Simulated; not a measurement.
# AgBi, PBEsol: a self-consistent calculation at fixed positions

Program: an electronic-structure code (development build), plane waves with its own PAW datasets. The cell is a known structure type with other elements put in, at an estimated volume, with no exact symmetry. It was generated, and needn't be a real material.

## Input

Lengths are in Å, energies in eV and positions fractional. Keys for the starting density, mixing and convergence are left out.

```yaml
crystal:
  lattice:
    - [-0.01385961, 3.00669502, 3.02383458]
    - [3.01596431, -0.0668824, 3.07685638]
    - [2.97324038, 3.0169929, -0.02415748]
  atoms:
    - { symbol: Ag, position: [0.941918, 0.948913, 0.03975] }
    - { symbol: Bi, position: [0.516278, 0.51408, 0.499673] }
kpoints:
  mp_grid: { grid: [5, 5, 5], shift: [0.5, 0.0, 0.5] }
magnetization:
  spin_polarized: false
scf:
  occupations: { method: fermi_dirac }
  lower_state_search: "off"
hamiltonian:
  pseudopotentials: { kind: paw }
  xc: pbesol
basis:
  ecutwfc: 420
```

## Result

- Free energy: -19763.5276 eV per cell, -9881.7638 eV per atom (its zero depends on the PAW datasets)
- Energy extrapolated to zero smearing: -19763.5033 eV per cell
- Valence electrons: 34
- k-points at the start of the run: 63
- Spin: not polarised

Electrons near each atom are the smooth valence density's integral over a sphere (radii in Å: Ag 1.40, Bi 1.40). The spheres may overlap, only waves up to 11 Å⁻¹ are summed, and the values aren't ionic charges.

| Atom | Electrons |
|---|---|
| Ag 1 | 18.04 |
| Bi 2 | 12.77 |

Long-wave Fourier components of the smooth valence density, as its integral over the cell times exp(-iG·r), in electrons:

| h k l | d, Å | Re | Im |
|---|---|---|---|
| 0 1 0 | 3.568 | 4.12 | 5.27 |
| 0 0 1 | 3.501 | 4.37 | -3.47 |
| 1 0 0 | 3.487 | 3.93 | 5.90 |
| 1 1 1 | 3.465 | 3.66 | 7.56 |
| 1 1 0 | 3.062 | 17.7 | 6.63 |
| 1 0 1 | 3.044 | 20.5 | 0.68 |
| 0 1 1 | 3.001 | 20.3 | 0.23 |
| 0 1 -1 | 2.186 | 13.0 | 4.60 |
| 1 -1 0 | 2.157 | 14.2 | 0.33 |
| 1 2 1 | 2.153 | 11.5 | 4.96 |
| 1 0 -1 | 2.133 | 12.3 | 4.74 |
| 2 1 1 | 2.132 | 11.0 | 5.12 |
| 1 1 2 | 2.118 | 13.6 | 0.77 |
| 1 2 0 | 1.863 | 0.37 | 7.40 |

This state isn't known to be the ground state.
